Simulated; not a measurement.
# Tl6Pr2, a composed functional: a self-consistent calculation at fixed positions

Program: an electronic-structure code (development build), plane waves with its own PAW datasets. The cell is a crystal's, with a point defect. It was generated, and needn't be a real material.

## Input

Lengths are in Å, energies in eV and positions fractional. Keys for the starting density, mixing and convergence are left out.

```yaml
crystal:
  lattice:
    - [9.806279, 0.038311, -0.00021]
    - [0.019155, 4.813611, -0.041796]
    - [-0.000105, -0.041796, 4.82153]
  atoms:
    - { symbol: Tl, position: [0.002141, 0.513235, 0.49576] }
    - { symbol: Tl, position: [0.497785, 0.493322, 0.511687] }
    - { symbol: Tl, position: [0.248543, 0.995523, 0.488994] }
    - { symbol: Tl, position: [0.756527, 0.003532, 0.497116] }
    - { symbol: Tl, position: [0.248083, 0.490101, 0.99911] }
    - { symbol: Pr, position: [0.747144, 0.488783, 0.005484] }
    - { symbol: Pr, position: [0.0047, 0.001811, 0.018033] }
    - { symbol: Tl, position: [0.494568, 0.004463, 0.005568] }
kpoints:
  mp_grid: { grid: [2, 4, 4], shift: [0.0, 0.0, 0.5] }
magnetization:
  spin_polarized: false
scf:
  occupations: { method: fermi_dirac, width: 0.0168 }
  lower_state_search: "off"
hamiltonian:
  pseudopotentials: { kind: paw }
  xc:
    exchange: { pbe: { weight: 1.0, kappa: 1.288, mu: 0.149 } }
    correlation: { pbe: { weight: 1.0, beta: 0.0545 } }
basis:
  ecutwfc: 420
```

## Result

- Free energy: -81769.6718 eV per cell, -10221.2090 eV per atom (its zero depends on the PAW datasets)
- Energy extrapolated to zero smearing: -81769.6430 eV per cell
- Valence electrons: 104
- k-points at the start of the run: 16
- Spin: not polarised

Electrons near each atom are the smooth valence density's integral over a sphere (radii in Å: Tl 1.40, Pr 1.40). The spheres may overlap, only waves up to 11 Å⁻¹ are summed, and the values aren't ionic charges.

| Atom | Electrons |
|---|---|
| Tl 1 | 11.35 |
| Tl 2 | 11.27 |
| Tl 3 | 11.28 |
| Tl 4 | 11.34 |
| Tl 5 | 11.27 |
| Pr 6 | 10.41 |
| Pr 7 | 10.43 |
| Tl 8 | 11.26 |

Long-wave Fourier components of the smooth valence density, as its integral over the cell times exp(-iG·r), in electrons:

| h k l | d, Å | Re | Im |
|---|---|---|---|
| 1 0 0 | 9.806 | 0.27 | -1.39 |
| 2 0 0 | 4.903 | 0.00 | 0.28 |
| 0 0 1 | 4.821 | -1.92 | -2.04 |
| 0 1 0 | 4.813 | 0.09 | -1.17 |
| 1 1 0 | 4.334 | -0.10 | 2.15 |
| 1 0 1 | 4.327 | -1.80 | -2.97 |
| 1 0 -1 | 4.326 | -1.47 | 0.18 |
| 1 -1 0 | 4.307 | -1.07 | -0.51 |
| 2 1 0 | 3.448 | -2.66 | 2.02 |
| 2 0 1 | 3.438 | -0.13 | -0.52 |
| 2 0 -1 | 3.438 | -0.04 | -0.93 |
| 0 1 -1 | 3.436 | -0.07 | 0.28 |
| 2 -1 0 | 3.421 | -2.72 | 0.11 |
| 0 1 1 | 3.377 | -0.02 | -3.48 |

This state isn't known to be the ground state.
